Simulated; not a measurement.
# V2N2, PBE: a self-consistent calculation at fixed positions

Program: an electronic-structure code (development build), plane waves with its own PAW datasets. The cell is a known structure type with other elements put in, at an estimated volume. It was generated, and needn't be a real material.

## Input

Lengths are in Å, energies in eV and positions fractional. Keys for the starting density, mixing and convergence are left out.

```yaml
crystal:
  lattice:
    - [4.23247715, 2.11623858, 2.11623858]
    - [2.11623858, 4.23247715, 2.11623858]
    - [2.11623858, 2.11623858, 4.23247715]
  symmetry: { detect: false, time_reversal: true }
  atoms:
    - { symbol: V, position: [0.0, 0.0, 0.0], spin: 2.0 }
    - { symbol: V, position: [0.5, 0.5, 0.5], spin: -2.0 }
    - { symbol: "N", position: [0.25, 0.25, 0.25] }
    - { symbol: "N", position: [0.75, 0.75, 0.75] }
kpoints:
  mp_grid: { grid: [7, 7, 7], shift: [0.0, 0.0, 0.0] }
magnetization:
  spin_polarized: true
scf:
  occupations: { method: gaussian, width: 0.0429 }
hamiltonian:
  pseudopotentials: { kind: paw }
  xc: pbe
basis:
  ecutwfc: 420
```

## Result

- Free energy: -6596.4973 eV per cell, -1649.1243 eV per atom (its zero depends on the PAW datasets)
- Energy extrapolated to zero smearing: -6596.4955 eV per cell
- Valence electrons: 36
- k-points at the start of the run: 172
- Spin: collinear
- Total spin moment of the cell: about 0.0 μB

Electrons near each atom are the smooth valence density's integral over a sphere (radii in Å: V 1.40, N 1.02). The spheres may overlap, only waves up to 11 Å⁻¹ are summed, and the values aren't ionic charges. The spin moments are the program's own, from other spheres that don't overlap.

| Atom | Electrons | Spin moment, μB |
|---|---|---|
| V 1 | 12.70 | 0.81 |
| V 2 | 12.70 | -0.81 |
| N 3 | 4.98 | 0.00 |
| N 4 | 4.98 | 0.00 |

Long-wave Fourier components of the smooth valence density, as its integral over the cell times exp(-iG·r), in electrons:

| h k l | d, Å | Re | Im |
|---|---|---|---|
| 2 2 2 | 2.444 | 8.51 | 0.00 |
| 0 1 1 | 2.444 | 8.47 | 0.00 |
| 1 0 1 | 2.444 | 8.47 | 0.00 |
| 1 1 0 | 2.444 | 8.47 | 0.00 |
| 1 2 1 | 2.116 | 16.7 | 0.00 |
| 2 1 1 | 2.116 | 16.7 | 0.00 |
| 1 1 2 | 2.116 | 16.7 | 0.00 |
| 2 3 3 | 1.496 | 9.49 | 0.00 |
| 3 3 2 | 1.496 | 9.49 | 0.00 |
| 3 2 3 | 1.496 | 9.49 | 0.00 |
| 0 1 -1 | 1.496 | 9.46 | 0.00 |
| 1 0 -1 | 1.496 | 9.46 | 0.00 |
| 1 -1 0 | 1.496 | 9.46 | 0.00 |
| 3 4 3 | 1.276 | 4.15 | 0.00 |

This state isn't known to be the ground state.
